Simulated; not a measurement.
# CaK2C2O6, PBE: a self-consistent calculation at fixed positions

Program: an electronic-structure code (development build), plane waves with its own PAW datasets. The cell is strained, with displaced atoms. It was generated, and needn't be a real material.

## Input

Lengths are in Å, energies in eV and positions fractional. Keys for the starting density, mixing and convergence are left out.

```yaml
crystal:
  lattice:
    - [2.534365, 4.585586, 0.032241]
    - [-2.624597, 4.637681, 0.062486]
    - [-0.003878, -3.013023, 5.970051]
  atoms:
    - { symbol: Ca, position: [0.002975, 0.9982, 0.998776] }
    - { symbol: K, position: [0.209386, 0.214029, 0.636802] }
    - { symbol: K, position: [0.787817, 0.785654, 0.361661] }
    - { symbol: C, position: [0.579059, 0.591219, 0.75457] }
    - { symbol: C, position: [0.413183, 0.411466, 0.24585] }
    - { symbol: O, position: [0.7265, 0.305238, 0.761918] }
    - { symbol: O, position: [0.728263, 0.72239, 0.760287] }
    - { symbol: O, position: [0.310589, 0.722116, 0.757516] }
    - { symbol: O, position: [0.275748, 0.693133, 0.239999] }
    - { symbol: O, position: [0.688184, 0.273041, 0.241738] }
    - { symbol: O, position: [0.274922, 0.276974, 0.243757] }
kpoints:
  mp_grid: { grid: [4, 4, 3], shift: [0.5, 0.5, 0.5] }
magnetization:
  spin_polarized: false
scf:
  occupations: { method: fermi_dirac }
  lower_state_search: "off"
hamiltonian:
  pseudopotentials: { kind: paw }
  xc: pbe
basis:
  ecutwfc: 420
```

## Result

- Free energy: -8805.5286 eV per cell, -800.5026 eV per atom (its zero depends on the PAW datasets)
- Energy extrapolated to zero smearing: -8805.5286 eV per cell
- Valence electrons: 72
- k-points at the start of the run: 24
- Spin: not polarised

Electrons near each atom are the smooth valence density's integral over a sphere (radii in Å: Ca 1.40, K 1.40, C 1.06, O 0.95). The spheres may overlap, only waves up to 11 Å⁻¹ are summed, and the values aren't ionic charges.

| Atom | Electrons |
|---|---|
| Ca 1 | 8.68 |
| K 2 | 7.90 |
| K 3 | 7.90 |
| C 4 | 6.30 |
| C 5 | 6.34 |
| O 6 | 5.96 |
| O 7 | 6.00 |
| O 8 | 6.12 |
| O 9 | 5.99 |
| O 10 | 6.07 |
| O 11 | 6.04 |

Long-wave Fourier components of the smooth valence density, as its integral over the cell times exp(-iG·r), in electrons:

| h k l | d, Å | Re | Im |
|---|---|---|---|
| 0 0 1 | 6.000 | 0.60 | 0.00 |
| 1 1 -1 | 4.444 | -1.52 | -0.21 |
| 0 1 0 | 4.423 | -1.62 | 0.05 |
| 1 0 0 | 4.333 | -1.45 | -0.17 |
| 1 1 0 | 4.138 | 8.69 | 0.14 |
| 0 1 -1 | 4.021 | 8.68 | 0.21 |
| 1 0 -1 | 3.999 | 8.64 | -0.16 |
| 0 1 1 | 3.228 | -0.09 | 0.11 |
| 1 1 -2 | 3.188 | -0.09 | -0.25 |
| 1 0 1 | 3.170 | -0.24 | 0.35 |
| 0 0 2 | 3.000 | -27.1 | 0.38 |
| 1 1 1 | 2.866 | 24.9 | 0.17 |
| 1 0 -2 | 2.802 | 24.5 | -0.05 |
| 0 1 -2 | 2.794 | 23.7 | 0.01 |

This state isn't known to be the ground state.
